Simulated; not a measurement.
# Mn3S3CsF3Pb, r2SCAN: a self-consistent calculation at fixed positions

Program: an electronic-structure code (development build), plane waves with its own PAW datasets. The cell is a stack of two films. It was generated, and needn't be a real material.

## Input

Lengths are in Å, energies in eV and positions fractional. Keys for the starting density, mixing and convergence are left out.

```yaml
crystal:
  lattice:
    - [4.128879, 0.069508, -0.046621]
    - [0.082518, 5.081698, -0.017571]
    - [-0.116832, -0.037091, 11.003954]
  atoms:
    - { symbol: Mn, position: [0.690715, 0.029961, 0.077938] }
    - { symbol: Mn, position: [0.177518, 0.537443, 0.256071] }
    - { symbol: Mn, position: [0.686964, 0.015362, 0.43481] }
    - { symbol: S, position: [0.189038, 0.264553, 0.089593] }
    - { symbol: S, position: [0.697104, 0.767451, 0.264169] }
    - { symbol: S, position: [0.1971, 0.244346, 0.43009] }
    - { symbol: Cs, position: [0.750609, 0.491311, 0.663237] }
    - { symbol: F, position: [0.261381, 0.499987, 0.879872] }
    - { symbol: F, position: [0.247379, 0.998364, 0.673815] }
    - { symbol: F, position: [0.779426, 0.005647, 0.888322] }
    - { symbol: Pb, position: [0.277417, 0.983391, 0.882725] }
kpoints:
  mp_grid: { grid: [4, 4, 2], shift: [0.0, 0.5, 0.5] }
magnetization:
  spin_polarized: false
scf:
  occupations: { method: fermi_dirac, width: 0.0226 }
  lower_state_search: "off"
hamiltonian:
  pseudopotentials: { kind: paw }
  xc: r2scan
basis:
  ecutwfc: 500
```

## Result

- Free energy: -34462.6263 eV per cell, -3132.9660 eV per atom (its zero depends on the PAW datasets)
- Energy extrapolated to zero smearing: -34462.6191 eV per cell
- Valence electrons: 107
- k-points at the start of the run: 16
- Spin: not polarised

Electrons near each atom are the smooth valence density's integral over a sphere (radii in Å: Mn 1.40, S 1.32, Cs 1.40, F 0.96, Pb 1.40). The spheres may overlap, only waves up to 11 Å⁻¹ are summed, and the values aren't ionic charges.

| Atom | Electrons |
|---|---|
| Mn 1 | 14.32 |
| Mn 2 | 14.39 |
| Mn 3 | 14.32 |
| S 4 | 5.40 |
| S 5 | 5.46 |
| S 6 | 5.35 |
| Cs 7 | 6.69 |
| F 8 | 6.69 |
| F 9 | 6.68 |
| F 10 | 6.85 |
| Pb 11 | 12.16 |

Long-wave Fourier components of the smooth valence density, as its integral over the cell times exp(-iG·r), in electrons:

| h k l | d, Å | Re | Im |
|---|---|---|---|
| 0 0 1 | 11.002 | 10.8 | -7.03 |
| 0 0 2 | 5.501 | -0.55 | 13.2 |
| 0 1 0 | 5.080 | 24.4 | -4.69 |
| 0 1 -1 | 4.623 | 5.90 | -9.02 |
| 0 1 1 | 4.601 | 7.86 | 8.26 |
| 1 0 0 | 4.127 | -3.14 | -3.35 |
| 1 0 -1 | 3.892 | -7.66 | -4.16 |
| 1 0 1 | 3.836 | 6.89 | -7.96 |
| 0 1 -2 | 3.744 | 28.1 | -17.9 |
| 0 1 2 | 3.720 | 21.7 | -5.69 |
| 0 0 3 | 3.667 | -3.64 | 2.00 |
| 1 0 -2 | 3.336 | -15.6 | 18.7 |
| 1 0 2 | 3.267 | -0.47 | 17.2 |
| 1 1 0 | 3.256 | -14.7 | 22.9 |

This state isn't known to be the ground state.
